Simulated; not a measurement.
# Ba2BiSbO6, r2SCAN: a self-consistent calculation at fixed positions

Program: an electronic-structure code (development build), plane waves with its own PAW datasets. The cell is a known structure type with other elements put in, at an estimated volume, with no exact symmetry. It was generated, and needn't be a real material.

## Input

Lengths are in Å, energies in eV and positions fractional. Keys for the starting density, mixing and convergence are left out.

```yaml
crystal:
  lattice:
    - [0.09455897, 5.78353079, -0.09585965]
    - [2.91214326, -2.91210655, 4.2788398]
    - [3.34426672, 3.0074374, -4.49598543]
  atoms:
    - { symbol: Ba, position: [0.259759, 0.757075, 0.249112] }
    - { symbol: Ba, position: [0.766399, 0.225659, 0.728637] }
    - { symbol: Bi, position: [0.033023, 0.017362, 0.968387] }
    - { symbol: Sb, position: [0.511846, 0.528691, 0.512944] }
    - { symbol: O, position: [0.286729, 0.337267, 0.803139] }
    - { symbol: O, position: [0.729266, 0.667887, 0.216226] }
    - { symbol: O, position: [0.228595, 0.248428, 0.304361] }
    - { symbol: O, position: [0.3339, 0.769849, 0.686242] }
    - { symbol: O, position: [0.791725, 0.773126, 0.704624] }
    - { symbol: O, position: [0.688424, 0.2422, 0.273345] }
kpoints:
  mp_grid: { grid: [4, 4, 4], shift: [0.5, 0.5, 0.0] }
magnetization:
  spin_polarized: false
scf:
  occupations: { method: gaussian, width: 0.0406 }
  lower_state_search: "off"
hamiltonian:
  pseudopotentials: { kind: paw }
  xc: r2scan
basis:
  ecutwfc: 500
```

## Result

- Free energy: -34255.5642 eV per cell, -3425.5564 eV per atom (its zero depends on the PAW datasets)
- Energy extrapolated to zero smearing: -34255.5642 eV per cell
- Valence electrons: 86
- k-points at the start of the run: 32
- Spin: not polarised

Electrons near each atom are the smooth valence density's integral over a sphere (radii in Å: Ba 1.40, Bi 1.40, Sb 1.40, O 0.95). The spheres may overlap, only waves up to 11 Å⁻¹ are summed, and the values aren't ionic charges.

| Atom | Electrons |
|---|---|
| Ba 1 | 7.37 |
| Ba 2 | 7.38 |
| Bi 3 | 12.75 |
| Sb 4 | 14.05 |
| O 5 | 5.73 |
| O 6 | 5.70 |
| O 7 | 5.67 |
| O 8 | 5.90 |
| O 9 | 5.75 |
| O 10 | 5.71 |

Long-wave Fourier components of the smooth valence density, as the integral over the cell of the density times exp(-iG·r), in electrons:

| h k l | d, Å | Re | Im |
|---|---|---|---|
| 0 0 1 | 5.247 | -4.86 | 2.48 |
| 0 1 0 | 4.897 | -2.85 | 0.88 |
| 1 -1 1 | 4.876 | -5.19 | 0.81 |
| 1 0 0 | 4.741 | -5.00 | -1.06 |
| 0 1 -1 | 4.330 | 19.0 | -6.54 |
| 1 0 1 | 4.305 | 19.5 | -1.12 |
| 1 -1 0 | 4.179 | 20.8 | 1.61 |
| 1 -1 2 | 3.171 | 16.1 | 5.83 |
| 0 1 1 | 3.120 | 12.1 | -1.11 |
| 1 0 -1 | 3.047 | 15.1 | -3.14 |
| 1 -2 1 | 2.967 | 14.9 | 2.30 |
| 1 1 0 | 2.947 | 14.5 | -3.97 |
| 2 -1 1 | 2.890 | 14.5 | -2.86 |
| 1 0 2 | 2.711 | 8.03 | 1.71 |

This state isn't known to be the ground state.
